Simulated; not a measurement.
# O8As4Rb4, a composed functional: a self-consistent calculation at fixed positions

Program: an electronic-structure code (development build), plane waves with its own PAW datasets. The cell is strained, with displaced atoms. It was generated, and needn't be a real material.

## Input

Lengths are in Å, energies in eV and positions fractional. Keys for the starting density, mixing and convergence are left out.

```yaml
crystal:
  lattice:
    - [7.34458, -0.009948, -0.058706]
    - [-0.010568, 7.630421, -0.104498]
    - [-0.043533, -0.072941, 5.337517]
  atoms:
    - { symbol: O, position: [0.269999, 0.041191, 0.242704] }
    - { symbol: O, position: [0.732366, 0.948734, 0.729223] }
    - { symbol: O, position: [0.264341, 0.450112, 0.756152] }
    - { symbol: O, position: [0.7271, 0.538089, 0.249373] }
    - { symbol: As, position: [0.149555, 0.866965, 0.236084] }
    - { symbol: As, position: [0.85429, 0.135555, 0.735348] }
    - { symbol: As, position: [0.14093, 0.639554, 0.7512] }
    - { symbol: As, position: [0.854476, 0.356271, 0.246099] }
    - { symbol: Rb, position: [0.359328, 0.395172, 0.234555] }
    - { symbol: Rb, position: [0.632192, 0.605684, 0.752825] }
    - { symbol: Rb, position: [0.37008, 0.113209, 0.753733] }
    - { symbol: Rb, position: [0.649153, 0.891217, 0.240055] }
    - { symbol: O, position: [0.259703, 0.753457, 0.015166] }
    - { symbol: O, position: [0.734823, 0.24946, 0.499382] }
    - { symbol: O, position: [0.724963, 0.237006, 0.00432] }
    - { symbol: O, position: [0.261131, 0.751432, 0.484026] }
kpoints:
  mp_grid: { grid: [3, 3, 4], shift: [0.0, 0.5, 0.5] }
magnetization:
  spin_polarized: false
scf:
  occupations: { method: fermi_dirac }
  lower_state_search: "off"
hamiltonian:
  pseudopotentials: { kind: paw }
  xc:
    exchange: { pbe: { weight: 1.0, kappa: 0.876, mu: 0.1484 } }
    correlation: { pbe: { weight: 1.0, beta: 0.0835 } }
basis:
  ecutwfc: 420
```

## Result

- Free energy: -36643.4466 eV per cell, -2290.2154 eV per atom (its zero depends on the PAW datasets)
- Energy extrapolated to zero smearing: -36643.4466 eV per cell
- Valence electrons: 144
- k-points at the start of the run: 18
- Spin: not polarised

Electrons near each atom are the smooth valence density's integral over a sphere (radii in Å: O 0.95, As 1.40, Rb 1.40). The spheres may overlap, only waves up to 11 Å⁻¹ are summed, and the values aren't ionic charges.

| Atom | Electrons |
|---|---|
| O 1 | 5.87 |
| O 2 | 5.76 |
| O 3 | 5.73 |
| O 4 | 5.76 |
| As 5 | 16.34 |
| As 6 | 15.42 |
| As 7 | 15.07 |
| As 8 | 15.43 |
| Rb 9 | 7.51 |
| Rb 10 | 7.51 |
| Rb 11 | 7.50 |
| Rb 12 | 7.51 |
| O 13 | 5.89 |
| O 14 | 5.80 |
| O 15 | 5.74 |
| O 16 | 5.74 |

Long-wave Fourier components of the smooth valence density, as the integral over the cell of the density times exp(-iG·r), in electrons:

| h k l | d, Å | Re | Im |
|---|---|---|---|
| 0 1 0 | 7.628 | 1.29 | -0.54 |
| 1 0 0 | 7.344 | 8.84 | 0.28 |
| 0 0 1 | 5.335 | 1.46 | -1.35 |
| 1 -1 0 | 5.299 | -32.9 | -0.14 |
| 1 1 0 | 5.282 | 33.9 | 1.40 |
| 0 1 -1 | 4.429 | -0.90 | 1.49 |
| 1 0 -1 | 4.350 | 0.20 | -2.95 |
| 0 1 1 | 4.317 | -0.22 | 0.36 |
| 1 0 1 | 4.284 | -1.84 | -2.70 |
| 0 2 0 | 3.814 | -5.68 | 0.53 |
| 1 1 -1 | 3.813 | 30.3 | 2.66 |
| 1 -1 1 | 3.774 | -28.5 | -1.14 |
| 1 -1 -1 | 3.746 | 29.0 | -3.67 |
| 1 1 1 | 3.698 | -30.8 | -2.26 |

This state isn't known to be the ground state.
